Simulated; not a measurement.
# O14As4Re4, r2SCAN: a self-consistent calculation at fixed positions

Program: an electronic-structure code (development build), plane waves with its own PAW datasets. The cell is a crystal's, with a point defect. It was generated, and needn't be a real material.

## Input

Lengths are in Å, energies in eV and positions fractional. Keys for the starting density, mixing and convergence are left out.

```yaml
crystal:
  lattice:
    - [3.351367, 4.250234, -0.015591]
    - [2.250796, -4.292238, 4.531453]
    - [4.538506, -4.276082, -4.510342]
  atoms:
    - { symbol: O, position: [0.982641, 0.99337, 0.013411] }
    - { symbol: O, position: [0.998781, 0.492168, 0.506451] }
    - { symbol: O, position: [0.379962, 0.884677, 0.180354] }
    - { symbol: O, position: [0.388035, 0.392756, 0.677023] }
    - { symbol: O, position: [0.917209, 0.960301, 0.660696] }
    - { symbol: O, position: [0.913348, 0.453813, 0.164967] }
    - { symbol: O, position: [0.593042, 0.599349, 0.327507] }
    - { symbol: As, position: [0.601195, 0.100721, 0.844023] }
    - { symbol: O, position: [0.084979, 0.548994, 0.823255] }
    - { symbol: O, position: [0.068589, 0.035652, 0.328263] }
    - { symbol: Re, position: [0.320644, 0.60501, 0.094257], spin: 2.0 }
    - { symbol: Re, position: [0.325133, 0.083375, 0.606068], spin: 2.0 }
    - { symbol: Re, position: [0.718026, 0.911673, 0.399463], spin: 2.0 }
    - { symbol: Re, position: [0.682547, 0.408656, 0.894716], spin: 2.0 }
    - { symbol: As, position: [0.237082, 0.575346, 0.647733] }
    - { symbol: As, position: [0.211761, 0.072257, 0.146423] }
    - { symbol: O, position: [0.791785, 0.948789, 0.836776] }
    - { symbol: As, position: [0.759176, 0.449826, 0.319793] }
    - { symbol: O, position: [0.391339, 0.809311, 0.596666] }
    - { symbol: O, position: [0.418139, 0.324134, 0.083467] }
    - { symbol: O, position: [0.575487, 0.698977, 0.90589] }
    - { symbol: O, position: [0.615982, 0.185436, 0.424204] }
kpoints:
  mp_grid: { grid: [4, 3, 3], shift: [0.5, 0.5, 0.5] }
magnetization:
  spin_polarized: true
scf:
  occupations: { method: fermi_dirac, width: 0.0139 }
hamiltonian:
  pseudopotentials: { kind: paw }
  xc: r2scan
basis:
  ecutwfc: 500
```

## Result

- Free energy: -70905.2262 eV per cell, -3222.9648 eV per atom (its zero depends on the PAW datasets)
- Energy extrapolated to zero smearing: -70905.2249 eV per cell
- Valence electrons: 204
- k-points at the start of the run: 18
- Spin: collinear

Electrons near each atom are the smooth valence density's integral over a sphere (radii in Å: O 0.95, As 1.40, Re 1.40). The spheres may overlap, only waves up to 11 Å⁻¹ are summed, and the values aren't ionic charges. The spin moments are the program's own, from other spheres that don't overlap.

| Atom | Electrons | Spin moment, μB |
|---|---|---|
| O 1 | 5.96 | -0.05 |
| O 2 | 5.93 | 0.00 |
| O 3 | 5.85 | 0.03 |
| O 4 | 5.92 | 0.03 |
| O 5 | 5.63 | 0.02 |
| O 6 | 6.10 | 0.01 |
| O 7 | 6.04 | 0.01 |
| As 8 | 15.94 | -0.01 |
| O 9 | 5.96 | 0.01 |
| O 10 | 6.03 | 0.04 |
| Re 11 | 13.72 | 0.64 |
| Re 12 | 13.91 | 0.52 |
| Re 13 | 13.69 | 0.66 |
| Re 14 | 14.04 | 0.41 |
| As 15 | 18.28 | 0.00 |
| As 16 | 17.49 | 0.00 |
| O 17 | 5.85 | -0.30 |
| As 18 | 17.62 | 0.00 |
| O 19 | 6.13 | 0.02 |
| O 20 | 5.92 | 0.03 |
| O 21 | 5.68 | -0.04 |
| O 22 | 5.84 | 0.02 |

Long-wave Fourier components of the smooth valence density, as its integral over the cell times exp(-iG·r), in electrons:

| h k l | d, Å | Re | Im |
|---|---|---|---|
| 0 0 1 | 7.596 | 2.22 | 0.98 |
| 0 1 0 | 6.262 | 0.41 | -4.86 |
| 0 1 1 | 5.219 | -4.18 | -4.76 |
| 1 0 0 | 5.162 | -22.5 | -1.36 |
| 1 -1 0 | 4.720 | -8.26 | -4.88 |
| 0 1 -1 | 4.520 | -5.91 | -6.30 |
| 1 0 -1 | 4.316 | -10.2 | 7.34 |
| 1 -1 -1 | 4.267 | 20.0 | 9.09 |
| 1 0 1 | 4.224 | 0.54 | -9.79 |
| 0 0 2 | 3.798 | -8.54 | -3.69 |
| 1 -1 1 | 3.793 | -7.23 | -16.6 |
| 1 1 0 | 3.510 | 8.20 | 1.38 |
| 0 1 2 | 3.479 | 9.06 | 1.83 |
| 1 1 1 | 3.269 | -23.7 | -6.00 |

This state isn't known to be the ground state.
